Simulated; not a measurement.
# ErV2O8K3, a composed functional: a self-consistent calculation at fixed positions

Program: an electronic-structure code (development build), plane waves with its own PAW datasets. The cell matches entry 4331327 of the Crystallography Open Database, at 1.000 times its volume per atom.

## Input

Lengths are in Å, energies in eV and positions fractional. Keys for the starting density, mixing and convergence are left out.

```yaml
crystal:
  lattice:
    - [5.8798, 0.0, 0.0]
    - [-2.9399, 5.09206, 0.0]
    - [0.0, 0.0, 7.6035]
  atoms:
    - { symbol: Er, position: [0.0, 0.0, 0.5] }
    - { symbol: V, position: [0.6667, 0.3333, 0.7479] }
    - { symbol: V, position: [0.3333, 0.6667, 0.2521] }
    - { symbol: O, position: [0.6667, 0.3333, 0.9581] }
    - { symbol: O, position: [0.3333, 0.6667, 0.0419] }
    - { symbol: O, position: [0.3506, 0.1753, 0.6723] }
    - { symbol: O, position: [0.8247, 0.1753, 0.6723] }
    - { symbol: O, position: [0.8247, 0.6494, 0.6723] }
    - { symbol: O, position: [0.1753, 0.3506, 0.3277] }
    - { symbol: O, position: [0.1753, 0.8247, 0.3277] }
    - { symbol: O, position: [0.6494, 0.8247, 0.3277] }
    - { symbol: K, position: [0.6667, 0.3333, 0.2941] }
    - { symbol: K, position: [0.3333, 0.6667, 0.7059] }
    - { symbol: K, position: [0.0, 0.0, 0.0] }
kpoints:
  mp_grid: { grid: [4, 4, 3], shift: [0.0, 0.0, 0.5] }
magnetization:
  spin_polarized: false
scf:
  occupations: { method: cold, width: 0.0456 }
  lower_state_search: "off"
hamiltonian:
  pseudopotentials: { kind: paw }
  xc: { exchange: rpw86, correlation: pbe }
basis:
  ecutwfc: 420
```

## Result

- Free energy: -27289.5768 eV per cell, -1949.2555 eV per atom (its zero depends on the PAW datasets)
- Energy extrapolated to zero smearing: -27289.5713 eV per cell
- Valence electrons: 123
- k-points at the start of the run: 17
- Spin: not polarised

Electrons near each atom are the smooth valence density's integral over a sphere (radii in Å: Er 1.40, V 1.40, O 0.95, K 1.40). The spheres may overlap, only waves up to 11 Å⁻¹ are summed, and the values aren't ionic charges.

| Atom | Electrons |
|---|---|
| Er 1 | 20.16 |
| V 2 | 15.34 |
| V 3 | 15.34 |
| O 4 | 5.77 |
| O 5 | 5.77 |
| O 6 | 5.75 |
| O 7 | 5.75 |
| O 8 | 5.75 |
| O 9 | 5.75 |
| O 10 | 5.75 |
| O 11 | 5.75 |
| K 12 | 7.86 |
| K 13 | 7.86 |
| K 14 | 7.79 |

Long-wave Fourier components of the smooth valence density, as its integral over the cell times exp(-iG·r), in electrons:

| h k l | d, Å | Re | Im |
|---|---|---|---|
| 0 0 1 | 7.604 | -22.0 | 0.00 |
| 0 1 0 | 5.092 | 5.65 | 0.00 |
| 1 0 0 | 5.092 | 5.65 | 0.00 |
| 1 -1 0 | 5.092 | 5.63 | 0.00 |
| 0 1 1 | 4.231 | 2.38 | 0.00 |
| 0 1 -1 | 4.231 | -33.6 | 0.00 |
| 1 0 1 | 4.231 | -33.6 | 0.00 |
| 1 0 -1 | 4.231 | 2.38 | 0.00 |
| 1 -1 1 | 4.231 | 2.37 | 0.00 |
| 1 -1 -1 | 4.231 | -33.6 | 0.00 |
| 0 0 2 | 3.802 | -15.0 | 0.00 |
| 0 1 2 | 3.046 | 27.6 | 0.00 |
| 0 1 -2 | 3.046 | 25.8 | 0.00 |
| 1 0 2 | 3.046 | 25.8 | 0.00 |

A later search on this cell and these settings reached a state 1.5 meV per atom lower, so the state above isn't the ground state.
